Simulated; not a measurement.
# Cl5Sc2, revPBE: a self-consistent calculation at fixed positions

Program: an electronic-structure code (development build), plane waves with its own PAW datasets. The cell is a crystal's, with a point defect. It was generated, and needn't be a real material.

## Input

Lengths are in Å, energies in eV and positions fractional. Keys for the starting density, mixing and convergence are left out.

```yaml
crystal:
  lattice:
    - [3.245524, 5.592461, -0.080588]
    - [-3.221373, 5.578517, -0.053006]
    - [-0.033657, -3.795264, 6.083113]
  atoms:
    - { symbol: Cl, position: [0.039672, 0.419296, 0.245637] }
    - { symbol: Cl, position: [0.778168, 0.115718, 0.241299] }
    - { symbol: Cl, position: [0.931004, 0.596244, 0.776311] }
    - { symbol: Cl, position: [0.284817, 0.921382, 0.782815] }
    - { symbol: Cl, position: [0.553079, 0.271682, 0.77436] }
    - { symbol: Sc, position: [0.328613, 0.290429, 0.96028] }
    - { symbol: Sc, position: [0.676142, 0.693029, 0.968978] }
kpoints:
  mp_grid: { grid: [4, 4, 3], shift: [0.0, 0.5, 0.0] }
magnetization:
  spin_polarized: false
scf:
  occupations: { method: fermi_dirac, width: 0.0288 }
  lower_state_search: "off"
hamiltonian:
  pseudopotentials: { kind: paw }
  xc: revpbe
basis:
  ecutwfc: 420
```

## Result

- Free energy: -9700.7789 eV per cell, -1385.8256 eV per atom (its zero depends on the PAW datasets)
- Energy extrapolated to zero smearing: -9700.7637 eV per cell
- Valence electrons: 57
- k-points at the start of the run: 24
- Spin: not polarised

Electrons near each atom are the smooth valence density's integral over a sphere (radii in Å: Cl 1.28, Sc 1.40). The spheres may overlap, only waves up to 11 Å⁻¹ are summed, and the values aren't ionic charges.

| Atom | Electrons |
|---|---|
| Cl 1 | 6.18 |
| Cl 2 | 6.20 |
| Cl 3 | 6.30 |
| Cl 4 | 6.40 |
| Cl 5 | 6.27 |
| Sc 6 | 9.74 |
| Sc 7 | 9.63 |

Long-wave Fourier components of the smooth valence density, as its integral over the cell times exp(-iG·r), in electrons:

| h k l | d, Å | Re | Im |
|---|---|---|---|
| 0 0 1 | 6.037 | 21.3 | 9.60 |
| 1 1 -1 | 5.372 | -13.5 | 2.58 |
| 0 1 0 | 5.331 | -6.34 | -6.74 |
| 1 0 0 | 5.327 | -2.83 | 3.14 |
| 1 0 -1 | 4.808 | -13.1 | 9.56 |
| 0 1 -1 | 4.764 | 1.44 | 0.56 |
| 1 1 0 | 4.704 | -14.2 | 2.23 |
| 1 1 -2 | 3.559 | -7.36 | 2.14 |
| 0 1 1 | 3.510 | -8.61 | -1.06 |
| 1 0 1 | 3.490 | -1.82 | -7.42 |
| 1 -1 0 | 3.233 | 2.89 | -5.19 |
| 2 1 -1 | 3.232 | 3.23 | 1.40 |
| 1 2 -1 | 3.221 | 3.59 | -4.74 |
| 1 0 -2 | 3.070 | -10.2 | 1.77 |

This state isn't known to be the ground state.
